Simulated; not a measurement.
# BaSHf3Ag, a composed functional: a self-consistent calculation at fixed positions

Program: an electronic-structure code (development build), plane waves with its own PAW datasets. The cell is a stack of two films. It was generated, and needn't be a real material.

## Input

Lengths are in Å, energies in eV and positions fractional. Keys for the starting density, mixing and convergence are left out.

```yaml
crystal:
  lattice:
    - [4.452593, -0.07758, 0.013023]
    - [0.07758, -4.377408, 0.060083]
    - [0.024533, -0.113183, 8.280139]
  atoms:
    - { symbol: Ba, position: [0.775452, 0.138602, 0.184672] }
    - { symbol: S, position: [0.273846, 0.653806, 0.183723] }
    - { symbol: Hf, position: [0.083147, 0.203338, 0.570056] }
    - { symbol: Hf, position: [0.583264, 0.705762, 0.567115] }
    - { symbol: Hf, position: [0.068258, 0.696983, 0.830093] }
    - { symbol: Ag, position: [0.588803, 0.205866, 0.838769] }
kpoints:
  mp_grid: { grid: [4, 4, 2], shift: [0.5, 0.0, 0.5] }
magnetization:
  spin_polarized: false
scf:
  occupations: { method: fermi_dirac }
  lower_state_search: "off"
hamiltonian:
  pseudopotentials: { kind: paw }
  xc: { exchange: r2scan, correlation: pbesol }
basis:
  ecutwfc: 500
```

## Result

- Free energy: -61731.1751 eV per cell, -10288.5292 eV per atom (its zero depends on the PAW datasets)
- Energy extrapolated to zero smearing: -61731.0928 eV per cell
- Valence electrons: 113
- k-points at the start of the run: 16
- Spin: not polarised

Electrons near each atom are the smooth valence density's integral over a sphere (radii in Å: Ba 1.40, S 1.32, Hf 1.40, Ag 1.40). The spheres may overlap, only waves up to 11 Å⁻¹ are summed, and the values aren't ionic charges.

| Atom | Electrons |
|---|---|
| Ba 1 | 7.43 |
| S 2 | 5.31 |
| Hf 3 | 23.89 |
| Hf 4 | 23.85 |
| Hf 5 | 23.78 |
| Ag 6 | 18.15 |

Long-wave Fourier components of the smooth valence density, as its integral over the cell times exp(-iG·r), in electrons:

| h k l | d, Å | Re | Im |
|---|---|---|---|
| 0 0 1 | 8.278 | -17.5 | 44.3 |
| 1 0 0 | 4.450 | 6.25 | 1.04 |
| 0 1 0 | 4.374 | -0.99 | 4.06 |
| 0 0 2 | 4.139 | 2.45 | -7.55 |
| 1 0 1 | 3.928 | 4.24 | 5.99 |
| 0 1 1 | 3.912 | -5.80 | -2.06 |
| 1 0 -1 | 3.911 | 0.30 | -5.03 |
| 0 1 -1 | 3.825 | 4.09 | 4.09 |
| 1 1 0 | 3.176 | 2.94 | -1.01 |
| 1 -1 0 | 3.066 | -0.78 | 7.43 |
| 0 1 2 | 3.048 | -2.18 | -5.22 |
| 1 0 2 | 3.039 | -4.21 | 3.84 |
| 1 0 -2 | 3.023 | -4.61 | -2.25 |
| 1 1 1 | 2.989 | 3.59 | 42.3 |

This state isn't known to be the ground state.
